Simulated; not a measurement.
# Tl2Tm2, PBE: a self-consistent calculation at fixed positions

Program: an electronic-structure code (development build), plane waves with its own PAW datasets. The cell matches entry 1539722 of the Crystallography Open Database, at 1.008 times its volume per atom.

## Input

Lengths are in Å, energies in eV and positions fractional. Keys for the starting density, mixing and convergence are left out.

```yaml
crystal:
  lattice:
    - [3.83816887, 0.0, 3.83816887]
    - [0.0, 3.83816887, 0.0]
    - [3.83816887, 0.0, -3.83816887]
  atoms:
    - { symbol: Tl, position: [0.0, 0.0, 0.0] }
    - { symbol: Tl, position: [0.5, 0.0, 0.5] }
    - { symbol: Tm, position: [0.0, 0.5, 0.5] }
    - { symbol: Tm, position: [0.5, 0.5, 0.0] }
kpoints:
  mp_grid: { grid: [4, 5, 4], shift: [0.0, 0.5, 0.0] }
magnetization:
  spin_polarized: true
scf:
  occupations: { method: fermi_dirac }
hamiltonian:
  pseudopotentials: { kind: paw }
  xc: pbe
basis:
  ecutwfc: 420
```

## Result

- Free energy: -48713.3870 eV per cell, -12178.3468 eV per atom (its zero depends on the PAW datasets)
- Energy extrapolated to zero smearing: -48713.1545 eV per cell
- Valence electrons: 72
- k-points at the start of the run: 42 (the crystal's symmetry wasn't imposed)
- Spin: collinear
- Total spin moment of the cell: about 2.5 μB

Electrons near each atom are the smooth valence density's integral over a sphere (radii in Å: Tl 1.40, Tm 1.40). The spheres may overlap, only waves up to 11 Å⁻¹ are summed, and the values aren't ionic charges. The spin moments are the program's own, from other spheres that don't overlap.

| Atom | Electrons | Spin moment, μB |
|---|---|---|
| Tl 1 | 11.31 | 0.00 |
| Tl 2 | 11.31 | 0.00 |
| Tm 3 | 20.84 | 1.25 |
| Tm 4 | 20.84 | 1.25 |

Long-wave Fourier components of the smooth valence density, as its integral over the cell times exp(-iG·r), in electrons:

| h k l | d, Å | Re | Im |
|---|---|---|---|
| 1 0 -1 | 3.838 | -18.2 | 0.00 |
| 0 1 0 | 3.838 | -18.2 | 0.00 |
| 1 0 1 | 3.838 | -18.2 | 0.00 |
| 0 0 2 | 2.714 | 41.9 | 0.00 |
| 1 1 1 | 2.714 | 41.9 | 0.00 |
| 1 1 -1 | 2.714 | 41.9 | 0.00 |
| 1 -1 1 | 2.714 | 41.9 | 0.00 |
| 1 -1 -1 | 2.714 | 41.9 | 0.00 |
| 2 0 0 | 2.714 | 41.9 | 0.00 |
| 0 1 2 | 2.216 | -16.8 | 0.00 |
| 0 1 -2 | 2.216 | -16.8 | 0.00 |
| 2 1 0 | 2.216 | -16.8 | 0.00 |
| 2 -1 0 | 2.216 | -16.8 | 0.00 |
| 2 0 -2 | 1.919 | 29.4 | 0.00 |

This state isn't known to be the ground state. An open f shell has many self-consistent states, and a run often ends in a higher one.
